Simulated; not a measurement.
# NbC, PBE: a self-consistent calculation at fixed positions

Program: an electronic-structure code (development build), plane waves with its own PAW datasets. The cell is strained, with displaced atoms. It was generated, and needn't be a real material.

## Input

Lengths are in Å, energies in eV and positions fractional. Keys for the starting density, mixing and convergence are left out.

```yaml
crystal:
  lattice:
    - [-0.012083, 2.176743, 2.198848]
    - [2.194203, -0.005179, 2.191944]
    - [2.19233, 2.167966, -0.003306]
  atoms:
    - { symbol: Nb, position: [0.005475, 0.03168, 0.93441] }
    - { symbol: C, position: [0.502162, 0.458736, 0.580497] }
kpoints:
  mp_grid: { grid: [7, 7, 7], shift: [0.0, 0.5, 0.0] }
magnetization:
  spin_polarized: false
scf:
  occupations: { method: fermi_dirac }
  lower_state_search: "off"
hamiltonian:
  pseudopotentials: { kind: paw }
  xc: pbe
basis:
  ecutwfc: 420
```

## Result

- Free energy: -4803.1972 eV per cell, -2401.5986 eV per atom (its zero depends on the PAW datasets)
- Energy extrapolated to zero smearing: -4803.1836 eV per cell
- Valence electrons: 17
- k-points at the start of the run: 172
- Spin: not polarised

Electrons near each atom are the smooth valence density's integral over a sphere (radii in Å: Nb 1.40, C 1.06). The spheres may overlap, only waves up to 11 Å⁻¹ are summed, and the values aren't ionic charges.

| Atom | Electrons |
|---|---|
| Nb 1 | 12.18 |
| C 2 | 4.27 |

Long-wave Fourier components of the smooth valence density, as its integral over the cell times exp(-iG·r), in electrons:

| h k l | d, Å | Re | Im |
|---|---|---|---|
| 1 0 0 | 2.540 | 3.54 | -0.16 |
| 0 1 0 | 2.529 | 3.49 | -1.63 |
| 0 0 1 | 2.526 | 3.32 | 3.22 |
| 1 1 1 | 2.521 | 3.49 | 1.51 |
| 0 1 1 | 2.199 | 5.85 | 0.54 |
| 1 1 0 | 2.197 | 5.82 | -0.63 |
| 1 0 1 | 2.175 | 5.32 | 0.80 |
| 1 0 -1 | 1.558 | 2.34 | -0.56 |
| 1 -1 0 | 1.551 | 2.43 | 0.14 |
| 1 2 1 | 1.551 | 2.56 | -0.04 |
| 2 1 1 | 1.547 | 2.40 | 0.10 |
| 0 1 -1 | 1.544 | 1.99 | -0.69 |
| 1 1 2 | 1.542 | 1.99 | 0.65 |
| 1 -1 -1 | 1.329 | 0.86 | -0.33 |

This state isn't known to be the ground state.
